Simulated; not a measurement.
# Pb3O2F2Cl2, a composed functional: a self-consistent calculation at fixed positions

Program: an electronic-structure code (development build), plane waves with its own PAW datasets. The cell is a crystal's, with a point defect. It was generated, and needn't be a real material.

## Input

Lengths are in Å, energies in eV and positions fractional. Keys for the starting density, mixing and convergence are left out.

```yaml
crystal:
  lattice:
    - [-5.751363, 0.051801, 0.038963]
    - [0.051801, -5.708836, 0.014911]
    - [-0.068609, 2.838074, 6.387787]
  atoms:
    - { symbol: Pb, position: [0.759915, 0.923792, 0.299643] }
    - { symbol: Pb, position: [0.769234, 0.633293, 0.691729] }
    - { symbol: Pb, position: [0.223385, 0.134878, 0.696103] }
    - { symbol: O, position: [0.99915, 0.283742, 0.51886] }
    - { symbol: O, position: [0.013549, 0.739337, 0.524014] }
    - { symbol: F, position: [0.49942, 0.234348, 0.480763] }
    - { symbol: F, position: [0.461715, 0.768279, 0.500747] }
    - { symbol: Cl, position: [0.749397, 0.273398, 0.038147] }
    - { symbol: Cl, position: [0.190399, 0.746681, 0.016147] }
kpoints:
  mp_grid: { grid: [3, 4, 3], shift: [0.5, 0.5, 0.0] }
magnetization:
  spin_polarized: false
scf:
  occupations: { method: gaussian, width: 0.0109 }
  lower_state_search: "off"
hamiltonian:
  pseudopotentials: { kind: paw }
  xc: { exchange: { pbe: 0.42, rpbe: 0.58 }, correlation: lda }
basis:
  ecutwfc: 420
```

## Result

- Free energy: -41027.6175 eV per cell, -4558.6242 eV per atom (its zero depends on the PAW datasets)
- Energy extrapolated to zero smearing: -41027.6167 eV per cell
- Valence electrons: 82
- k-points at the start of the run: 18
- Spin: not polarised

Electrons near each atom are the smooth valence density's integral over a sphere (radii in Å: Pb 1.40, O 0.95, F 0.96, Cl 1.28). The spheres may overlap, only waves up to 11 Å⁻¹ are summed, and the values aren't ionic charges.

| Atom | Electrons |
|---|---|
| Pb 1 | 11.77 |
| Pb 2 | 11.96 |
| Pb 3 | 11.80 |
| O 4 | 5.54 |
| O 5 | 5.54 |
| F 6 | 6.69 |
| F 7 | 6.66 |
| Cl 8 | 6.14 |
| Cl 9 | 6.14 |

Long-wave Fourier components of the smooth valence density, as its integral over the cell times exp(-iG·r), in electrons:

| h k l | d, Å | Re | Im |
|---|---|---|---|
| 0 0 1 | 6.395 | -24.3 | 9.41 |
| 1 0 0 | 5.750 | 4.23 | 9.56 |
| 0 1 0 | 5.223 | 8.29 | 5.07 |
| 0 1 -1 | 5.202 | -6.51 | 7.48 |
| 1 0 1 | 4.305 | 12.6 | 2.98 |
| 1 0 -1 | 4.247 | -7.37 | -4.99 |
| 1 -1 1 | 3.901 | 7.10 | 9.46 |
| 1 -1 0 | 3.888 | 5.00 | -6.54 |
| 1 1 0 | 3.845 | -8.82 | -2.68 |
| 1 1 -1 | 3.816 | -5.00 | 13.0 |
| 0 1 1 | 3.425 | -0.38 | -8.43 |
| 0 1 -2 | 3.407 | -5.51 | -7.65 |
| 0 0 2 | 3.197 | 8.74 | -9.24 |
| 1 -1 2 | 2.959 | -31.0 | -1.96 |

This state isn't known to be the ground state.
